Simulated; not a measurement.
# Si2Au2Yb2, PBEsol: a self-consistent calculation at fixed positions

Program: an electronic-structure code (development build), plane waves with its own PAW datasets. The cell is strained, with displaced atoms. It was generated, and needn't be a real material.

## Input

Lengths are in Å, energies in eV and positions fractional. Keys for the starting density, mixing and convergence are left out.

```yaml
crystal:
  lattice:
    - [-2.538643, 3.760661, 4.012215]
    - [4.577765, -0.120808, -0.178019]
    - [2.345686, 3.439506, -3.826394]
  atoms:
    - { symbol: Si, position: [0.632118, 0.363024, 0.954001] }
    - { symbol: Si, position: [0.991308, 0.38382, 0.322348] }
    - { symbol: Au, position: [0.248704, 0.036212, 0.214594] }
    - { symbol: Au, position: [0.79489, 0.074011, 0.76449] }
    - { symbol: Yb, position: [0.627245, 0.695951, 0.323165] }
    - { symbol: Yb, position: [0.180318, 0.719273, 0.774518] }
kpoints:
  mp_grid: { grid: [4, 5, 4], shift: [0.0, 0.5, 0.0] }
magnetization:
  spin_polarized: false
scf:
  occupations: { method: fermi_dirac, width: 0.02 }
  lower_state_search: "off"
hamiltonian:
  pseudopotentials: { kind: paw }
  xc: pbesol
basis:
  ecutwfc: 420
```

## Result

- Free energy: -54614.1382 eV per cell, -9102.3564 eV per atom (its zero depends on the PAW datasets)
- Energy extrapolated to zero smearing: -54614.1352 eV per cell
- Valence electrons: 94
- k-points at the start of the run: 42
- Spin: not polarised

Electrons near each atom are the smooth valence density's integral over a sphere (radii in Å: Si 1.40, Au 1.40, Yb 1.40). The spheres may overlap, only waves up to 11 Å⁻¹ are summed, and the values aren't ionic charges.

| Atom | Electrons |
|---|---|
| Si 1 | 3.34 |
| Si 2 | 3.30 |
| Au 3 | 17.95 |
| Au 4 | 17.95 |
| Yb 5 | 22.09 |
| Yb 6 | 22.06 |

Long-wave Fourier components of the smooth valence density, as its integral over the cell times exp(-iG·r), in electrons:

| h k l | d, Å | Re | Im |
|---|---|---|---|
| 1 0 0 | 5.366 | -0.16 | -2.38 |
| 0 0 1 | 5.110 | 0.35 | 0.56 |
| 1 -1 -1 | 4.056 | 4.89 | 29.9 |
| 1 -1 0 | 3.942 | -2.21 | 2.78 |
| 1 0 -1 | 3.818 | 4.06 | -30.3 |
| 0 1 0 | 3.791 | 13.8 | 23.7 |
| 0 1 1 | 3.767 | 5.87 | -4.96 |
| 1 0 1 | 3.593 | 6.92 | 11.8 |
| 2 -1 -1 | 2.880 | 13.3 | -4.67 |
| 2 -1 0 | 2.789 | -46.0 | 17.3 |
| 1 -1 -2 | 2.734 | 16.1 | -6.98 |
| 2 0 0 | 2.683 | -28.9 | -22.3 |
| 1 1 0 | 2.632 | 10.4 | -7.52 |
| 1 -1 1 | 2.631 | -17.7 | -35.9 |

This state isn't known to be the ground state.
